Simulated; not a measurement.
# Rh12Hf4, a composed functional: a self-consistent calculation at fixed positions

Program: an electronic-structure code (development build), plane waves with its own PAW datasets. The cell is a slab in vacuum. It was generated, and needn't be a real material.

## Input

Lengths are in Å, energies in eV and positions fractional. Keys for the starting density, mixing and convergence are left out.

```yaml
crystal:
  lattice:
    - [3.999375, 0.0, 0.0]
    - [0.001889, -3.979035, 0.0]
    - [0.0, 0.0, 30.9774867]
  atoms:
    - { symbol: Rh, position: [0.462609, 0.025393, 0.27439282] }
    - { symbol: Rh, position: [0.406277, 0.063574, 0.40519727] }
    - { symbol: Rh, position: [0.361627, 0.123506, 0.53519845] }
    - { symbol: Rh, position: [0.315203, 0.23042, 0.66094881] }
    - { symbol: Rh, position: [0.98511, 0.541146, 0.27666479] }
    - { symbol: Rh, position: [0.921898, 0.572036, 0.40605045] }
    - { symbol: Rh, position: [0.859794, 0.646549, 0.53752191] }
    - { symbol: Rh, position: [0.789394, 0.729022, 0.66426091] }
    - { symbol: Rh, position: [0.472859, 0.559207, 0.34641607] }
    - { symbol: Rh, position: [0.419029, 0.624642, 0.46727948] }
    - { symbol: Rh, position: [0.345081, 0.660384, 0.59790569] }
    - { symbol: Rh, position: [0.289319, 0.752537, 0.72560718] }
    - { symbol: Hf, position: [0.948906, 0.049196, 0.34449979] }
    - { symbol: Hf, position: [0.870551, 0.089502, 0.46556283] }
    - { symbol: Hf, position: [0.80691, 0.169018, 0.59942271] }
    - { symbol: Hf, position: [0.771623, 0.243632, 0.7252206] }
kpoints:
  mp_grid: { grid: [5, 5, 1], shift: [0.0, 0.5, 0.0] }
magnetization:
  spin_polarized: false
scf:
  occupations: { method: fermi_dirac, width: 0.0712 }
  lower_state_search: "off"
hamiltonian:
  pseudopotentials: { kind: paw }
  xc:
    exchange: { pbe: { weight: 1.0, kappa: 0.842, mu: 0.256 } }
    correlation: pbe
efield:
  axis: 3
  dipole_correction: true
basis:
  ecutwfc: 420
```

## Result

- Free energy: -140256.5631 eV per cell, -8766.0352 eV per atom (its zero depends on the PAW datasets)
- Energy extrapolated to zero smearing: -140256.4190 eV per cell
- Valence electrons: 308
- k-points at the start of the run: 13
- Spin: not polarised

Electrons near each atom are the smooth valence density's integral over a sphere (radii in Å: Rh 1.40, Hf 1.40). The spheres may overlap, only waves up to 11 Å⁻¹ are summed, and the values aren't ionic charges.

| Atom | Electrons |
|---|---|
| Rh 1 | 15.97 |
| Rh 2 | 16.51 |
| Rh 3 | 16.28 |
| Rh 4 | 16.39 |
| Rh 5 | 16.00 |
| Rh 6 | 16.50 |
| Rh 7 | 16.30 |
| Rh 8 | 16.40 |
| Rh 9 | 16.34 |
| Rh 10 | 16.38 |
| Rh 11 | 16.40 |
| Rh 12 | 16.24 |
| Hf 13 | 24.07 |
| Hf 14 | 24.13 |
| Hf 15 | 24.17 |
| Hf 16 | 23.92 |

Long-wave Fourier components of the smooth valence density, as its integral over the cell times exp(-iG·r), in electrons:

| h k l | d, Å | Re | Im |
|---|---|---|---|
| 0 0 1 | 30.977 | -191 | 7.03 |
| 0 0 2 | 15.489 | -7.86 | 0.87 |
| 0 0 3 | 10.326 | 66.4 | -10.9 |
| 0 0 4 | 7.744 | 1.36 | 5.25 |
| 0 0 5 | 6.196 | -29.2 | 6.57 |
| 0 0 6 | 5.163 | -17.2 | -1.91 |
| 0 0 7 | 4.425 | 32.4 | -18.0 |
| 1 0 0 | 3.999 | 7.23 | 26.2 |
| 0 1 0 | 3.979 | 21.0 | -13.9 |
| 1 0 1 | 3.966 | -15.4 | -26.2 |
| 1 0 -1 | 3.966 | 4.85 | -8.68 |
| 0 1 1 | 3.947 | -5.23 | 1.75 |
| 0 1 -1 | 3.947 | -26.0 | 12.7 |
| 1 0 2 | 3.872 | 5.49 | 12.0 |

This state isn't known to be the ground state.
